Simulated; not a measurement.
# YS, PBE: a self-consistent calculation at fixed positions

Program: an electronic-structure code (development build), plane waves with its own PAW datasets. The cell is disordered. It was generated, and needn't be a real material.

## Input

Lengths are in Å, energies in eV and positions fractional. Keys for the starting density, mixing and convergence are left out.

```yaml
crystal:
  lattice:
    - [3.818598, 0.037246, 0.175452]
    - [-0.238392, 3.005219, -0.130899]
    - [1.223526, -0.224253, 4.127277]
  atoms:
    - { symbol: "Y", position: [0.407093, 0.775815, 0.984036] }
    - { symbol: S, position: [0.731183, 0.289697, 0.391187] }
kpoints:
  mp_grid: { grid: [5, 6, 5], shift: [0.0, 0.0, 0.0] }
magnetization:
  spin_polarized: false
scf:
  occupations: { method: fermi_dirac }
  lower_state_search: "off"
hamiltonian:
  pseudopotentials: { kind: paw }
  xc: pbe
basis:
  ecutwfc: 420
```

## Result

- Free energy: -4753.1002 eV per cell, -2376.5501 eV per atom (its zero depends on the PAW datasets)
- Energy extrapolated to zero smearing: -4753.0678 eV per cell
- Valence electrons: 17
- k-points at the start of the run: 76
- Spin: not polarised

Electrons near each atom are the smooth valence density's integral over a sphere (radii in Å: Y 1.40, S 1.32). The spheres may overlap, only waves up to 11 Å⁻¹ are summed, and the values aren't ionic charges.

| Atom | Electrons |
|---|---|
| Y 1 | 8.97 |
| S 2 | 5.39 |

Long-wave Fourier components of the smooth valence density, as its integral over the cell times exp(-iG·r), in electrons:

| h k l | d, Å | Re | Im |
|---|---|---|---|
| 0 0 1 | 4.054 | 3.93 | -1.82 |
| 1 0 0 | 3.610 | -5.79 | -0.03 |
| 1 0 1 | 3.268 | -2.33 | -5.82 |
| 0 1 0 | 2.995 | 0.17 | 2.45 |
| 0 1 -1 | 2.531 | 2.56 | 5.15 |
| 1 0 -1 | 2.347 | -4.24 | -3.05 |
| 1 -1 0 | 2.347 | -3.88 | 2.21 |
| 1 -1 1 | 2.342 | -2.10 | 3.76 |
| 0 1 1 | 2.304 | -0.34 | 4.82 |
| 1 1 0 | 2.266 | 2.73 | -3.39 |
| 1 1 1 | 2.095 | 0.77 | -3.12 |
| 1 0 2 | 2.075 | -3.10 | -2.19 |
| 0 0 2 | 2.027 | 3.11 | 1.34 |
| 2 0 1 | 1.891 | 1.09 | 2.97 |

This state isn't known to be the ground state.
